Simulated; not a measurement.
# Br6In2, a composed functional: a self-consistent calculation at fixed positions

Program: an electronic-structure code (development build), plane waves with its own PAW datasets. The cell is a known structure type with other elements put in, at an estimated volume. It was generated, and needn't be a real material.

## Input

Lengths are in Å, energies in eV and positions fractional. Keys for the starting density, mixing and convergence are left out.

```yaml
crystal:
  lattice:
    - [3.193162, 5.525671, 0.0]
    - [3.193162, -5.525671, 0.0]
    - [2.079097, 0.0, -6.305064]
  atoms:
    - { symbol: Br, position: [0.42689, 0.06951, 0.2248] }
    - { symbol: Br, position: [0.93049, 0.57311, 0.7752] }
    - { symbol: Br, position: [0.57311, 0.93049, 0.7752] }
    - { symbol: Br, position: [0.06951, 0.42689, 0.2248] }
    - { symbol: Br, position: [0.2147, 0.2147, 0.7737] }
    - { symbol: Br, position: [0.7853, 0.7853, 0.2263] }
    - { symbol: In, position: [0.1662, 0.8338, 0.0] }
    - { symbol: In, position: [0.8338, 0.1662, 0.0] }
kpoints:
  mp_grid: { grid: [4, 4, 3], shift: [0.5, 0.5, 0.5] }
magnetization:
  spin_polarized: false
scf:
  occupations: { method: fermi_dirac }
  lower_state_search: "off"
hamiltonian:
  pseudopotentials: { kind: paw }
  xc: { exchange: b88, correlation: lyp }
basis:
  ecutwfc: 420
```

## Result

- Free energy: -27999.2533 eV per cell, -3499.9067 eV per atom (its zero depends on the PAW datasets)
- Energy extrapolated to zero smearing: -27999.2533 eV per cell
- Valence electrons: 68
- k-points at the start of the run: 16
- Spin: not polarised

Electrons near each atom are the smooth valence density's integral over a sphere (radii in Å: Br 1.40, In 1.40). The spheres may overlap, only waves up to 11 Å⁻¹ are summed, and the values aren't ionic charges.

| Atom | Electrons |
|---|---|
| Br 1 | 6.25 |
| Br 2 | 6.25 |
| Br 3 | 6.25 |
| Br 4 | 6.25 |
| Br 5 | 6.25 |
| Br 6 | 6.25 |
| In 7 | 11.80 |
| In 8 | 11.80 |

Long-wave Fourier components of the smooth valence density, as its integral over the cell times exp(-iG·r), in electrons:

| h k l | d, Å | Re | Im |
|---|---|---|---|
| 0 0 1 | 6.305 | 27.5 | 0.00 |
| 1 -1 0 | 5.526 | -13.1 | 0.00 |
| 1 0 0 | 5.317 | 12.9 | 0.00 |
| 0 1 0 | 5.317 | 12.9 | 0.00 |
| 1 0 1 | 4.759 | 11.4 | 0.00 |
| 0 1 1 | 4.759 | 11.4 | 0.00 |
| 1 -1 1 | 4.156 | -9.66 | 0.00 |
| 1 -1 -1 | 4.156 | -9.66 | 0.00 |
| 0 1 -1 | 3.606 | 8.06 | 0.00 |
| 1 0 -1 | 3.606 | 8.06 | 0.00 |
| 0 0 2 | 3.152 | -2.12 | 0.00 |
| 2 -1 0 | 3.148 | -14.4 | 0.00 |
| 1 -2 0 | 3.148 | -14.4 | 0.00 |
| 1 1 1 | 3.144 | 15.1 | 0.00 |

This state isn't known to be the ground state.
